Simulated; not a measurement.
# CsCl, PBEsol with spin-orbit coupling: a self-consistent calculation at fixed positions

Program: an electronic-structure code (development build), plane waves with its own PAW datasets. The cell is a known structure type with other elements put in, at an estimated volume. It was generated, and needn't be a real material.

## Input

Lengths are in Å, energies in eV and positions fractional. Keys for the starting density, mixing and convergence are left out.

```yaml
crystal:
  lattice:
    - [0.0, 3.275934, 3.275934]
    - [3.275934, 0.0, 3.275934]
    - [3.275934, 3.275934, 0.0]
  atoms:
    - { symbol: Cs, position: [0.0, 0.0, 0.0] }
    - { symbol: Cl, position: [0.5, 0.5, 0.5] }
kpoints:
  mp_grid: { grid: [5, 5, 5], shift: [0.0, 0.0, 0.0] }
magnetization:
  noncollinear: true
  spin_orbit: true
scf:
  occupations: { method: fermi_dirac }
hamiltonian:
  pseudopotentials: { kind: paw_fr }
  xc: pbesol
basis:
  ecutwfc: 420
```

## Result

- Free energy: -6654.6201 eV per cell, -3327.3101 eV per atom (its zero depends on the PAW datasets)
- Energy extrapolated to zero smearing: -6654.6201 eV per cell
- Valence electrons: 16
- k-points at the start of the run: 10
- Spin: spinor wavefunctions, with every site's spin moment under 0.01 μB

Electrons near each atom are the smooth valence density's integral over a sphere (radii in Å: Cs 1.40, Cl 1.28). The spheres may overlap, only waves up to 11 Å⁻¹ are summed, and the values aren't ionic charges.

| Atom | Electrons |
|---|---|
| Cs 1 | 6.72 |
| Cl 2 | 6.23 |

Long-wave Fourier components of the smooth valence density, as its integral over the cell times exp(-iG·r), in electrons:

| h k l | d, Å | Re | Im |
|---|---|---|---|
| 0 1 0 | 3.783 | -0.27 | 0.00 |
| 1 0 0 | 3.783 | -0.27 | 0.00 |
| 0 0 1 | 3.783 | -0.27 | 0.00 |
| 1 1 1 | 3.783 | -0.27 | 0.00 |
| 0 1 1 | 3.276 | 7.59 | 0.00 |
| 1 0 1 | 3.276 | 7.59 | 0.00 |
| 1 1 0 | 3.276 | 7.59 | 0.00 |
| 1 -1 0 | 2.316 | 3.53 | 0.00 |
| 0 1 -1 | 2.316 | 3.53 | 0.00 |
| 1 0 -1 | 2.316 | 3.53 | 0.00 |
| 1 2 1 | 2.316 | 3.53 | 0.00 |
| 2 1 1 | 2.316 | 3.53 | 0.00 |
| 1 1 2 | 2.316 | 3.53 | 0.00 |
| 0 2 1 | 1.976 | -0.72 | 0.00 |

This state isn't known to be the ground state.
